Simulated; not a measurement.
# Cd2Si2Tm, PBE with spin-orbit coupling: a self-consistent calculation at fixed positions

Program: an electronic-structure code (development build), plane waves with its own PAW datasets. The cell is a known structure type with other elements put in, at an estimated volume. It was generated, and needn't be a real material.

## Input

Lengths are in Å, energies in eV and positions fractional. Keys for the starting density, mixing and convergence are left out.

```yaml
crystal:
  lattice:
    - [0.0, 4.214106, 0.0]
    - [4.214106, 0.0, 0.0]
    - [2.107053, 2.107053, -5.194251]
  atoms:
    - { symbol: Cd, position: [0.75, 0.25, 0.5] }
    - { symbol: Cd, position: [0.25, 0.75, 0.5] }
    - { symbol: Si, position: [0.375, 0.375, 0.25] }
    - { symbol: Si, position: [0.625, 0.625, 0.75] }
    - { symbol: Tm, position: [0.0, 0.0, 0.0], spin: 2, spin_axis: [-0.69554, -0.71385, 0.0815] }
kpoints:
  mp_grid: { grid: [5, 5, 4], shift: [0.0, 0.0, 0.0] }
magnetization:
  noncollinear: true
  spin_orbit: true
scf:
  occupations: { method: gaussian, width: 0.071 }
hamiltonian:
  pseudopotentials: { kind: paw_fr }
  xc: pbe
basis:
  ecutwfc: 420
```

## Result

- Free energy: -30711.9109 eV per cell, -6142.3822 eV per atom (its zero depends on the PAW datasets)
- Energy extrapolated to zero smearing: -30711.9089 eV per cell
- Valence electrons: 71
- k-points at the start of the run: 51
- Spin: spinor wavefunctions
- Total spin moment of the cell: about (0.0, 0.0, 0.2) μB

Electrons near each atom are the smooth valence density's integral over a sphere (radii in Å: Cd 1.40, Si 1.40, Tm 1.40). The spheres may overlap, only waves up to 11 Å⁻¹ are summed, and the values aren't ionic charges. The spin moments are the program's own, under a smooth weight round each atom that overlaps its neighbours', so an atom can show some of a neighbour's spin and they needn't add up to the total.

| Atom | Electrons | Spin moment (x, y, z), μB |
|---|---|---|
| Cd 1 | 19.21 | 0.00, 0.00, 0.00 |
| Cd 2 | 19.21 | 0.00, 0.00, 0.00 |
| Si 3 | 3.62 | 0.00, 0.00, 0.00 |
| Si 4 | 3.62 | 0.00, 0.00, 0.00 |
| Tm 5 | 20.85 | 0.01, 0.01, 0.19 |

Long-wave Fourier components of the smooth valence density, as its integral over the cell times exp(-iG·r), in electrons:

| h k l | d, Å | Re | Im |
|---|---|---|---|
| 0 0 1 | 5.194 | -14.7 | 0.00 |
| 0 1 0 | 3.905 | 15.2 | 0.00 |
| 0 1 1 | 3.905 | 15.2 | 0.00 |
| 1 0 0 | 3.905 | 15.2 | 0.00 |
| 1 0 1 | 3.905 | 15.2 | 0.00 |
| 1 1 1 | 2.980 | -8.99 | 0.00 |
| 1 -1 0 | 2.980 | -9.00 | 0.00 |
| 0 1 2 | 2.675 | 15.8 | 0.00 |
| 0 1 -1 | 2.675 | 15.8 | 0.00 |
| 1 0 2 | 2.675 | 15.8 | 0.00 |
| 1 0 -1 | 2.675 | 15.8 | 0.00 |
| 0 0 2 | 2.597 | 37.1 | 0.00 |
| 1 1 0 | 2.585 | 38.3 | 0.00 |
| 1 1 2 | 2.585 | 38.3 | 0.00 |

This state isn't known to be the ground state. An open f shell has many self-consistent states, and a run often ends in a higher one.
